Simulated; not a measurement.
# Co2ScSn, PBE: a self-consistent calculation at fixed positions

Program: an electronic-structure code (development build), plane waves with its own PAW datasets. The cell matches entry 1524743 of the Crystallography Open Database, at 1.022 times its volume per atom.

## Input

Lengths are in Å, energies in eV and positions fractional. Keys for the starting density, mixing and convergence are left out.

```yaml
crystal:
  lattice:
    - [0.0, 3.116008, 3.116008]
    - [3.116008, 0.0, 3.116008]
    - [3.116008, 3.116008, 0.0]
  atoms:
    - { symbol: Co, position: [0.25, 0.25, 0.25] }
    - { symbol: Co, position: [0.75, 0.75, 0.75] }
    - { symbol: Sc, position: [0.5, 0.5, 0.5] }
    - { symbol: Sn, position: [0.0, 0.0, 0.0] }
kpoints:
  mp_grid: { grid: [5, 5, 5], shift: [0.0, 0.0, 0.0] }
magnetization:
  spin_polarized: false
scf:
  occupations: { method: fermi_dirac }
  lower_state_search: "off"
hamiltonian:
  pseudopotentials: { kind: paw }
  xc: pbe
basis:
  ecutwfc: 420
```

## Result

- Free energy: -18413.8125 eV per cell, -4603.4531 eV per atom (its zero depends on the PAW datasets)
- Energy extrapolated to zero smearing: -18413.7445 eV per cell
- Valence electrons: 59
- k-points at the start of the run: 10
- Spin: not polarised

Electrons near each atom are the smooth valence density's integral over a sphere (radii in Å: Co 1.39, Sc 1.40, Sn 1.40). The spheres may overlap, only waves up to 11 Å⁻¹ are summed, and the values aren't ionic charges.

| Atom | Electrons |
|---|---|
| Co 1 | 16.73 |
| Co 2 | 16.73 |
| Sc 3 | 9.72 |
| Sn 4 | 12.40 |

Long-wave Fourier components of the smooth valence density, as its integral over the cell times exp(-iG·r), in electrons:

| h k l | d, Å | Re | Im |
|---|---|---|---|
| 0 0 1 | 3.598 | 2.08 | 0.00 |
| 0 1 0 | 3.598 | 2.08 | 0.00 |
| 1 0 0 | 3.598 | 2.08 | 0.00 |
| 1 1 1 | 3.598 | 2.08 | 0.00 |
| 0 1 1 | 3.116 | -10.8 | 0.00 |
| 1 0 1 | 3.116 | -10.8 | 0.00 |
| 1 1 0 | 3.116 | -10.8 | 0.00 |
| 0 1 -1 | 2.203 | 31.2 | 0.00 |
| 1 0 -1 | 2.203 | 31.2 | 0.00 |
| 1 1 2 | 2.203 | 31.2 | 0.00 |
| 1 2 1 | 2.203 | 31.2 | 0.00 |
| 1 -1 0 | 2.203 | 31.2 | 0.00 |
| 2 1 1 | 2.203 | 31.2 | 0.00 |
| 0 1 2 | 1.879 | 1.06 | 0.00 |

This state isn't known to be the ground state.
